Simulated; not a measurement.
# NaBr6YCs2, PBEsol: a self-consistent calculation at fixed positions

Program: an electronic-structure code (development build), plane waves with its own PAW datasets. The cell is strained, with displaced atoms. It was generated, and needn't be a real material.

## Input

Lengths are in Å, energies in eV and positions fractional. Keys for the starting density, mixing and convergence are left out.

```yaml
crystal:
  lattice:
    - [0.024684, 5.80505, 5.757513]
    - [5.802268, 0.005239, 5.776958]
    - [5.785271, 5.807498, 0.022236]
  atoms:
    - { symbol: Na, position: [0.488127, 0.522347, 0.5406] }
    - { symbol: Br, position: [0.766943, 0.26693, 0.210694] }
    - { symbol: Br, position: [0.292824, 0.695945, 0.263579] }
    - { symbol: Br, position: [0.301803, 0.730268, 0.739308] }
    - { symbol: Br, position: [0.73018, 0.299005, 0.752299] }
    - { symbol: Br, position: [0.197439, 0.275029, 0.752274] }
    - { symbol: Br, position: [0.780838, 0.801472, 0.21524] }
    - { symbol: "Y", position: [0.015958, 0.005199, 0.956498] }
    - { symbol: Cs, position: [0.242697, 0.303024, 0.243538] }
    - { symbol: Cs, position: [0.776018, 0.750943, 0.715866] }
kpoints:
  mp_grid: { grid: [3, 3, 3], shift: [0.0, 0.5, 0.5] }
magnetization:
  spin_polarized: false
scf:
  occupations: { method: gaussian, width: 0.0279 }
  lower_state_search: "off"
hamiltonian:
  pseudopotentials: { kind: paw }
  xc: pbesol
basis:
  ecutwfc: 420
```

## Result

- Free energy: -32878.1265 eV per cell, -3287.8127 eV per atom (its zero depends on the PAW datasets)
- Energy extrapolated to zero smearing: -32878.1265 eV per cell
- Valence electrons: 80
- k-points at the start of the run: 14
- Spin: not polarised

Electrons near each atom are the smooth valence density's integral over a sphere (radii in Å: Na 1.40, Br 1.40, Y 1.40, Cs 1.40). The spheres may overlap, only waves up to 11 Å⁻¹ are summed, and the values aren't ionic charges.

| Atom | Electrons |
|---|---|
| Na 1 | 8.45 |
| Br 2 | 6.05 |
| Br 3 | 6.05 |
| Br 4 | 6.14 |
| Br 5 | 6.10 |
| Br 6 | 6.13 |
| Br 7 | 6.15 |
| Y 8 | 8.81 |
| Cs 9 | 6.67 |
| Cs 10 | 6.67 |

Long-wave Fourier components of the smooth valence density, as its integral over the cell times exp(-iG·r), in electrons:

| h k l | d, Å | Re | Im |
|---|---|---|---|
| 1 1 1 | 6.695 | 7.91 | 3.08 |
| 0 1 0 | 6.687 | -5.63 | 0.87 |
| 0 0 1 | 6.660 | 1.54 | 4.47 |
| 1 0 0 | 6.657 | 1.65 | -0.92 |
| 1 0 1 | 5.804 | 14.5 | 1.76 |
| 0 1 1 | 5.781 | 14.0 | -4.36 |
| 1 1 0 | 5.756 | 15.7 | 0.11 |
| 1 1 2 | 4.099 | 13.1 | -0.22 |
| 1 2 1 | 4.094 | 13.3 | -2.81 |
| 1 -1 0 | 4.093 | 15.3 | 7.45 |
| 2 1 1 | 4.088 | 15.3 | -3.71 |
| 0 1 -1 | 4.086 | 15.0 | -2.93 |
| 1 0 -1 | 4.064 | 14.8 | 1.55 |
| 2 1 2 | 3.500 | 4.48 | 5.18 |

This state isn't known to be the ground state.
